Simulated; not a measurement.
# Al3Sc, r2SCAN: a self-consistent calculation at fixed positions

Program: an electronic-structure code (development build), plane waves with its own PAW datasets. The cell is a known structure type with other elements put in, then strained and with its atoms displaced. It was generated, and needn't be a real material.

## Input

Lengths are in Å, energies in eV and positions fractional. Keys for the starting density, mixing and convergence are left out.

```yaml
crystal:
  lattice:
    - [3.939009, 0.004552, 0.025486]
    - [0.004552, 3.922121, 0.097063]
    - [0.025486, 0.097063, 3.687863]
  atoms:
    - { symbol: Al, position: [0.99842, 0.479173, 0.505621] }
    - { symbol: Al, position: [0.503265, 0.984549, 0.506315] }
    - { symbol: Al, position: [0.519791, 0.511173, 0.015015] }
    - { symbol: Sc, position: [0.006875, 0.006087, 0.004265] }
kpoints:
  mp_grid: { grid: [5, 5, 5], shift: [0.5, 0.0, 0.0] }
magnetization:
  spin_polarized: false
scf:
  occupations: { method: methfessel_paxton, width: 0.0361 }
  lower_state_search: "off"
hamiltonian:
  pseudopotentials: { kind: paw }
  xc: r2scan
basis:
  ecutwfc: 500
```

## Result

- Free energy: -3762.7473 eV per cell, -940.6868 eV per atom (its zero depends on the PAW datasets)
- Energy extrapolated to zero smearing: -3762.7473 eV per cell
- Valence electrons: 20
- k-points at the start of the run: 63
- Spin: not polarised

Electrons near each atom are the smooth valence density's integral over a sphere (radii in Å: Al 1.40, Sc 1.40). The spheres may overlap, only waves up to 11 Å⁻¹ are summed, and the values aren't ionic charges.

| Atom | Electrons |
|---|---|
| Al 1 | 2.53 |
| Al 2 | 2.53 |
| Al 3 | 2.53 |
| Sc 4 | 10.12 |

Long-wave Fourier components of the smooth valence density, as its integral over the cell times exp(-iG·r), in electrons:

| h k l | d, Å | Re | Im |
|---|---|---|---|
| 1 0 0 | 3.939 | 6.65 | -0.14 |
| 0 1 0 | 3.918 | 6.65 | -0.26 |
| 0 0 1 | 3.684 | 6.46 | -0.22 |
| 1 1 0 | 2.780 | 5.56 | -0.66 |
| 1 -1 0 | 2.775 | 5.58 | 0.04 |
| 0 1 1 | 2.755 | 5.53 | -0.30 |
| 1 0 1 | 2.709 | 5.46 | -0.34 |
| 1 0 -1 | 2.673 | 5.41 | -0.09 |
| 0 1 -1 | 2.618 | 5.31 | -0.06 |
| 1 1 1 | 2.270 | 4.71 | -0.51 |
| 1 -1 -1 | 2.246 | 4.62 | 0.10 |
| 1 -1 1 | 2.189 | 4.34 | -0.12 |
| 1 1 -1 | 2.172 | 4.26 | -0.26 |
| 2 0 0 | 1.969 | 3.47 | -0.30 |

This state isn't known to be the ground state.
